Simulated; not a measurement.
# Bi6S6O4, PBE: a self-consistent calculation at fixed positions

Program: an electronic-structure code (development build), plane waves with its own PAW datasets. The cell is disordered. It was generated, and needn't be a real material.

## Input

Lengths are in Å, energies in eV and positions fractional. Keys for the starting density, mixing and convergence are left out.

```yaml
crystal:
  lattice:
    - [7.44455, -1.214185, -0.431313]
    - [-1.063003, 8.286882, 0.63874]
    - [-0.405706, 0.441342, 6.005512]
  atoms:
    - { symbol: Bi, position: [0.617925, 0.136518, 0.542609] }
    - { symbol: Bi, position: [0.591628, 0.445753, 0.132631] }
    - { symbol: Bi, position: [0.042603, 0.034983, 0.047438] }
    - { symbol: Bi, position: [0.349883, 0.79426, 0.902615] }
    - { symbol: Bi, position: [0.695582, 0.808906, 0.342185] }
    - { symbol: Bi, position: [0.149417, 0.423378, 0.166135] }
    - { symbol: S, position: [0.244778, 0.717103, 0.428301] }
    - { symbol: S, position: [0.029545, 0.274853, 0.624852] }
    - { symbol: S, position: [0.195993, 0.018253, 0.535283] }
    - { symbol: S, position: [0.819134, 0.44696, 0.758817] }
    - { symbol: S, position: [0.689202, 0.130572, 0.042706] }
    - { symbol: S, position: [0.731329, 0.775558, 0.847678] }
    - { symbol: O, position: [0.014801, 0.699545, 0.107673] }
    - { symbol: O, position: [0.534062, 0.551949, 0.650167] }
    - { symbol: O, position: [0.390899, 0.023274, 0.186354] }
    - { symbol: O, position: [0.355705, 0.307884, 0.731458] }
kpoints:
  mp_grid: { grid: [3, 3, 3], shift: [0.0, 0.0, 0.5] }
magnetization:
  spin_polarized: false
scf:
  occupations: { method: fermi_dirac }
  lower_state_search: "off"
hamiltonian:
  pseudopotentials: { kind: paw }
  xc: pbe
basis:
  ecutwfc: 420
```

## Result

- Free energy: -82045.0150 eV per cell, -5127.8134 eV per atom (its zero depends on the PAW datasets)
- Energy extrapolated to zero smearing: -82044.8123 eV per cell
- Valence electrons: 150
- k-points at the start of the run: 14
- Spin: not polarised

Electrons near each atom are the smooth valence density's integral over a sphere (radii in Å: Bi 1.40, S 1.32, O 0.95). The spheres may overlap, only waves up to 11 Å⁻¹ are summed, and the values aren't ionic charges.

| Atom | Electrons |
|---|---|
| Bi 1 | 12.57 |
| Bi 2 | 12.56 |
| Bi 3 | 12.56 |
| Bi 4 | 12.54 |
| Bi 5 | 12.60 |
| Bi 6 | 12.59 |
| S 7 | 4.94 |
| S 8 | 4.99 |
| S 9 | 4.99 |
| S 10 | 4.95 |
| S 11 | 5.07 |
| S 12 | 5.06 |
| O 13 | 5.34 |
| O 14 | 5.27 |
| O 15 | 5.38 |
| O 16 | 5.25 |

Long-wave Fourier components of the smooth valence density, as its integral over the cell times exp(-iG·r), in electrons:

| h k l | d, Å | Re | Im |
|---|---|---|---|
| 0 1 0 | 7.961 | 5.02 | 1.69 |
| 1 0 0 | 7.202 | -13.5 | -0.20 |
| 1 -1 0 | 6.258 | 2.60 | 3.36 |
| 0 0 1 | 5.934 | 15.4 | -12.0 |
| 0 1 1 | 5.069 | 0.55 | 6.45 |
| 1 0 -1 | 4.809 | 10.8 | -3.91 |
| 1 -1 -1 | 4.754 | 3.17 | 0.91 |
| 1 1 0 | 4.736 | 3.46 | -3.13 |
| 0 1 -1 | 4.498 | -8.98 | 5.90 |
| 1 0 1 | 4.380 | 12.3 | -16.9 |
| 0 2 0 | 3.981 | 2.06 | 6.65 |
| 1 -2 0 | 3.973 | -2.78 | -2.65 |
| 1 -1 1 | 3.964 | 5.98 | -7.76 |
| 1 1 1 | 3.723 | 20.0 | 1.73 |

This state isn't known to be the ground state.
